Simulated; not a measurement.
# Mg4Ce4, PBE: a self-consistent calculation at fixed positions

Program: an electronic-structure code (development build), plane waves with its own PAW datasets. The cell is strained, with displaced atoms. It was generated, and needn't be a real material.

## Input

Lengths are in Å, energies in eV and positions fractional. Keys for the starting density, mixing and convergence are left out.

```yaml
crystal:
  lattice:
    - [7.889299, 3.977517, 0.072071]
    - [0.052813, 7.849407, -0.027544]
    - [0.042922, -0.013772, 3.901043]
  atoms:
    - { symbol: Mg, position: [0.993282, 0.001895, 0.985549] }
    - { symbol: Mg, position: [0.990733, 0.502683, 0.015688] }
    - { symbol: Mg, position: [0.493309, 0.261796, 0.032815] }
    - { symbol: Mg, position: [0.527381, 0.739732, 0.017011] }
    - { symbol: Ce, position: [0.270258, 0.122207, 0.524687] }
    - { symbol: Ce, position: [0.232498, 0.605975, 0.538856] }
    - { symbol: Ce, position: [0.753019, 0.371323, 0.528815] }
    - { symbol: Ce, position: [0.738991, 0.886905, 0.52581] }
kpoints:
  mp_grid: { grid: [3, 3, 5], shift: [0.0, 0.5, 0.0] }
magnetization:
  spin_polarized: false
scf:
  occupations: { method: fermi_dirac }
  lower_state_search: "off"
hamiltonian:
  pseudopotentials: { kind: paw }
  xc: pbe
basis:
  ecutwfc: 420
```

## Result

- Free energy: -33996.8774 eV per cell, -4249.6097 eV per atom (its zero depends on the PAW datasets)
- Energy extrapolated to zero smearing: -33996.3309 eV per cell
- Valence electrons: 88
- k-points at the start of the run: 23
- Spin: not polarised

Electrons near each atom are the smooth valence density's integral over a sphere (radii in Å: Mg 1.40, Ce 1.40). The spheres may overlap, only waves up to 11 Å⁻¹ are summed, and the values aren't ionic charges.

| Atom | Electrons |
|---|---|
| Mg 1 | 8.91 |
| Mg 2 | 8.94 |
| Mg 3 | 8.97 |
| Mg 4 | 8.93 |
| Ce 5 | 9.29 |
| Ce 6 | 9.31 |
| Ce 7 | 9.31 |
| Ce 8 | 9.31 |

Long-wave Fourier components of the smooth valence density, as its integral over the cell times exp(-iG·r), in electrons:

| h k l | d, Å | Re | Im |
|---|---|---|---|
| 1 0 0 | 7.861 | -0.57 | 2.29 |
| 1 1 0 | 7.061 | -3.15 | 2.25 |
| 0 1 0 | 6.984 | -1.28 | -1.41 |
| 2 1 0 | 4.386 | 5.66 | 2.19 |
| 1 -1 0 | 4.331 | 1.13 | -0.07 |
| 2 0 0 | 3.930 | 5.40 | -0.86 |
| 1 2 0 | 3.924 | 5.96 | -2.15 |
| 0 0 1 | 3.900 | 5.84 | 2.30 |
| 2 2 0 | 3.530 | -1.17 | 2.45 |
| 1 0 1 | 3.525 | 1.01 | 3.91 |
| 0 2 0 | 3.492 | 2.27 | -0.18 |
| 1 0 -1 | 3.464 | 0.24 | -0.69 |
| 0 1 -1 | 3.429 | -0.31 | -0.14 |
| 1 1 1 | 3.419 | 1.02 | 0.23 |

This state isn't known to be the ground state.
